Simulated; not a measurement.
# MgZnAg2, a composed functional: a self-consistent calculation at fixed positions

Program: an electronic-structure code (development build), plane waves with its own PAW datasets. The cell is strained, with displaced atoms. It was generated, and needn't be a real material.

## Input

Lengths are in Å, energies in eV and positions fractional. Keys for the starting density, mixing and convergence are left out.

```yaml
crystal:
  lattice:
    - [-0.011755, 3.341208, 3.138337]
    - [3.231787, -0.051134, 3.177716]
    - [3.209141, 3.357941, -0.028488]
  atoms:
    - { symbol: Mg, position: [0.020993, 0.958654, 0.990863] }
    - { symbol: Zn, position: [0.4843, 0.526518, 0.538727] }
    - { symbol: Ag, position: [0.215726, 0.275729, 0.257337] }
    - { symbol: Ag, position: [0.819363, 0.741118, 0.68768] }
kpoints:
  mp_grid: { grid: [3, 3, 3], shift: [0, 0, 0] }
magnetization:
  spin_polarized: false
scf:
  occupations: { method: cold, width: 0.0303 }
hamiltonian:
  pseudopotentials: { kind: paw }
  xc:
    exchange: hjs_pbesol
    correlation: pbesol
    exx: { coeff: 0.217, omega: 0.158 }
basis:
  ecutwfc: 420
```

## Result

The hybrid ran on the mesh above. Its free energy and density were then corrected to a 5×5×5 mesh, by adding the change that a PBEsol run showed between the two meshes.

- Free energy: -20288.4674 eV per cell, -5072.1168 eV per atom (its zero depends on the PAW datasets)
- Valence electrons: 60
- k-points at the start of the run: 14
- Spin: not polarised

Electrons near each atom are the smooth valence density's integral over a sphere (radii in Å: Mg 1.40, Zn 1.40, Ag 1.40). The spheres may overlap, only waves up to 11 Å⁻¹ are summed, and the values aren't ionic charges.

| Atom | Electrons |
|---|---|
| Mg 1 | 9.05 |
| Zn 2 | 11.24 |
| Ag 3 | 18.16 |
| Ag 4 | 18.21 |

Long-wave Fourier components of the smooth valence density, as its integral over the cell times exp(-iG·r), in electrons:

| h k l | d, Å | Re | Im |
|---|---|---|---|
| 0 1 0 | 3.801 | -4.97 | 3.76 |
| 0 0 1 | 3.766 | -7.61 | 1.63 |
| 1 0 0 | 3.740 | 7.56 | -2.98 |
| 1 1 1 | 3.724 | -1.26 | 4.32 |
| 1 0 1 | 3.374 | -10.8 | -3.58 |
| 0 1 1 | 3.226 | -9.99 | -4.24 |
| 1 1 0 | 3.172 | -9.44 | 4.53 |
| 1 -1 0 | 2.344 | 31.0 | -1.56 |
| 0 1 -1 | 2.335 | 32.7 | -2.67 |
| 1 1 2 | 2.320 | 31.3 | 1.25 |
| 2 1 1 | 2.288 | 31.6 | -3.03 |
| 1 2 1 | 2.265 | 31.1 | -1.43 |
| 1 0 -1 | 2.258 | 28.6 | -3.43 |
| 1 -1 1 | 2.033 | 2.63 | -1.63 |

This state isn't known to be the ground state.
